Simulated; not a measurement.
# TiFe, PBE: a self-consistent calculation at fixed positions

Program: an electronic-structure code (development build), plane waves with its own PAW datasets. The cell matches entry 1522778 of the Crystallography Open Database, at 0.987 times its volume per atom.

## Input

Lengths are in Å, energies in eV and positions fractional. Keys for the starting density, mixing and convergence are left out.

```yaml
crystal:
  lattice:
    - [2.962519, 0.0, 0.0]
    - [0.0, 2.962519, 0.0]
    - [0.0, 0.0, 2.962519]
  atoms:
    - { symbol: Ti, position: [0.5, 0.5, 0.5] }
    - { symbol: Fe, position: [0.0, 0.0, 0.0] }
kpoints:
  mp_grid: { grid: [6, 6, 6], shift: [0.0, 0.0, 0.0] }
magnetization:
  spin_polarized: false
scf:
  occupations: { method: fermi_dirac }
  lower_state_search: "off"
hamiltonian:
  pseudopotentials: { kind: paw }
  xc: pbe
basis:
  ecutwfc: 420
```

## Result

- Free energy: -6980.9927 eV per cell, -3490.4963 eV per atom (its zero depends on the PAW datasets)
- Energy extrapolated to zero smearing: -6980.9750 eV per cell
- Valence electrons: 28
- k-points at the start of the run: 20
- Spin: not polarised

Electrons near each atom are the smooth valence density's integral over a sphere (radii in Å: Ti 1.40, Fe 1.40). The spheres may overlap, only waves up to 11 Å⁻¹ are summed, and the values aren't ionic charges.

| Atom | Electrons |
|---|---|
| Ti 1 | 11.29 |
| Fe 2 | 16.01 |

Long-wave Fourier components of the smooth valence density, as its integral over the cell times exp(-iG·r), in electrons:

| h k l | d, Å | Re | Im |
|---|---|---|---|
| 0 0 1 | 2.962 | 4.17 | 0.00 |
| 0 1 0 | 2.962 | 4.17 | 0.00 |
| 1 0 0 | 2.962 | 4.17 | 0.00 |
| 0 1 1 | 2.095 | 13.8 | 0.00 |
| 0 1 -1 | 2.095 | 13.8 | 0.00 |
| 1 0 1 | 2.095 | 13.8 | 0.00 |
| 1 0 -1 | 2.095 | 13.8 | 0.00 |
| 1 1 0 | 2.095 | 13.8 | 0.00 |
| 1 -1 0 | 2.095 | 13.8 | 0.00 |
| 1 1 1 | 1.710 | 3.18 | 0.00 |
| 1 1 -1 | 1.710 | 3.18 | 0.00 |
| 1 -1 1 | 1.710 | 3.18 | 0.00 |
| 1 -1 -1 | 1.710 | 3.18 | 0.00 |
| 0 0 2 | 1.481 | 8.66 | 0.00 |

This state isn't known to be the ground state.
